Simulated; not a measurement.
# NaS2Pr, PBE: a self-consistent calculation at fixed positions

Program: an electronic-structure code (development build), plane waves with its own PAW datasets. The cell is a known structure type with other elements put in, then strained and with its atoms displaced. It was generated, and needn't be a real material.

## Input

Lengths are in Å, energies in eV and positions fractional. Keys for the starting density, mixing and convergence are left out.

```yaml
crystal:
  lattice:
    - [3.82209, 0.002612, -0.00544]
    - [-1.908783, 3.308032, 0.002306]
    - [-1.920292, 1.100927, 7.031021]
  atoms:
    - { symbol: Na, position: [0.481613, 0.508184, 0.49721] }
    - { symbol: S, position: [0.223742, 0.753092, 0.780703] }
    - { symbol: S, position: [0.792447, 0.274832, 0.236739] }
    - { symbol: Pr, position: [0.986088, 0.984474, 0.964869] }
kpoints:
  mp_grid: { grid: [6, 6, 3], shift: [0.0, 0.0, 0.0] }
magnetization:
  spin_polarized: true
scf:
  occupations: { method: fermi_dirac }
hamiltonian:
  pseudopotentials: { kind: paw }
  xc: pbe
basis:
  ecutwfc: 420
```

## Result

- Free energy: -10230.9734 eV per cell, -2557.7433 eV per atom (its zero depends on the PAW datasets)
- Energy extrapolated to zero smearing: -10230.8974 eV per cell
- Valence electrons: 34
- k-points at the start of the run: 56
- Spin: collinear
- Total spin moment of the cell: about 2.0 μB

Electrons near each atom are the smooth valence density's integral over a sphere (radii in Å: Na 1.40, S 1.32, Pr 1.40). The spheres may overlap, only waves up to 11 Å⁻¹ are summed, and the values aren't ionic charges. The spin moments are the program's own, from other spheres that don't overlap.

| Atom | Electrons | Spin moment, μB |
|---|---|---|
| Na 1 | 8.28 | 0.00 |
| S 2 | 5.65 | -0.03 |
| S 3 | 5.33 | -0.06 |
| Pr 4 | 10.67 | 1.83 |

Long-wave Fourier components of the smooth valence density, as its integral over the cell times exp(-iG·r), in electrons:

| h k l | d, Å | Re | Im |
|---|---|---|---|
| 0 0 1 | 7.028 | 3.74 | 2.04 |
| 0 0 2 | 3.514 | 6.70 | 3.98 |
| 1 0 0 | 3.270 | 0.79 | -0.33 |
| 0 1 0 | 3.269 | -1.03 | 1.04 |
| 1 -1 -1 | 3.269 | -2.47 | -2.65 |
| 1 0 -1 | 3.162 | 7.27 | -0.18 |
| 0 1 1 | 3.157 | 6.74 | 2.53 |
| 1 -1 0 | 3.154 | 6.95 | 0.84 |
| 1 -1 -2 | 2.805 | 15.2 | -0.71 |
| 0 1 -1 | 2.803 | 16.2 | -1.24 |
| 1 0 1 | 2.801 | 16.0 | 1.92 |
| 1 0 -2 | 2.608 | -3.95 | -2.17 |
| 0 1 2 | 2.603 | -3.27 | 2.59 |
| 1 -1 1 | 2.600 | -1.76 | -0.24 |

This state isn't known to be the ground state. An open f shell has many self-consistent states, and a run often ends in a higher one.
